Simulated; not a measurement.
# SnB2O6Mg, r2SCAN: a self-consistent calculation at fixed positions

Program: an electronic-structure code (development build), plane waves with its own PAW datasets. The cell matches entry 1510753 of the Crystallography Open Database, at 1.049 times its volume per atom.

## Input

Lengths are in Å, energies in eV and positions fractional. Keys for the starting density, mixing and convergence are left out.

```yaml
crystal:
  lattice:
    - [2.391539, 4.142265, 0.0]
    - [-2.391539, 4.142265, 0.0]
    - [-2.391539, 1.380751, 5.057106]
  atoms:
    - { symbol: Sn, position: [0.5, 0.0, 0.5] }
    - { symbol: B, position: [0.27, 0.46, 0.81] }
    - { symbol: B, position: [0.73, 0.54, 0.19] }
    - { symbol: O, position: [0.524, 0.243, 0.735] }
    - { symbol: O, position: [0.233, 0.789, 0.735] }
    - { symbol: O, position: [0.978, 0.498, 0.735] }
    - { symbol: O, position: [0.476, 0.757, 0.265] }
    - { symbol: O, position: [0.767, 0.211, 0.265] }
    - { symbol: O, position: [0.022, 0.502, 0.265] }
    - { symbol: Mg, position: [0.0, 0.0, 0.0] }
kpoints:
  mp_grid: { grid: [5, 5, 4], shift: [0.0, 0.0, 0.0] }
magnetization:
  spin_polarized: false
scf:
  occupations: { method: fermi_dirac }
  lower_state_search: "off"
hamiltonian:
  pseudopotentials: { kind: paw }
  xc: r2scan
basis:
  ecutwfc: 500
```

## Result

- Free energy: -11695.9140 eV per cell, -1169.5914 eV per atom (its zero depends on the PAW datasets)
- Energy extrapolated to zero smearing: -11695.9140 eV per cell
- Valence electrons: 66
- k-points at the start of the run: 51
- Spin: not polarised

Electrons near each atom are the smooth valence density's integral over a sphere (radii in Å: Sn 1.40, B 1.15, O 0.95, Mg 1.40). The spheres may overlap, only waves up to 11 Å⁻¹ are summed, and the values aren't ionic charges.

| Atom | Electrons |
|---|---|
| Sn 1 | 12.19 |
| B 2 | 5.51 |
| B 3 | 5.51 |
| O 4 | 5.92 |
| O 5 | 5.92 |
| O 6 | 5.92 |
| O 7 | 5.92 |
| O 8 | 5.92 |
| O 9 | 5.92 |
| Mg 10 | 9.22 |

Long-wave Fourier components of the smooth valence density, as its integral over the cell times exp(-iG·r), in electrons:

| h k l | d, Å | Re | Im |
|---|---|---|---|
| 0 0 1 | 5.057 | -4.16 | 0.00 |
| 0 1 1 | 3.996 | -1.03 | 0.00 |
| 1 0 0 | 3.996 | -1.03 | 0.00 |
| 1 1 0 | 3.996 | -1.03 | 0.00 |
| 1 1 1 | 3.635 | 6.78 | 0.00 |
| 0 1 0 | 3.635 | 6.78 | 0.00 |
| 1 0 -1 | 3.635 | 6.78 | 0.00 |
| 0 1 2 | 2.797 | 22.2 | 0.00 |
| 1 0 1 | 2.797 | 22.2 | 0.00 |
| 1 1 -1 | 2.797 | 22.2 | 0.00 |
| 0 0 2 | 2.529 | -11.6 | 0.00 |
| 0 1 -1 | 2.448 | -0.87 | 0.00 |
| 1 0 -2 | 2.448 | -0.87 | 0.00 |
| 1 1 2 | 2.448 | -0.87 | 0.00 |

This state isn't known to be the ground state.
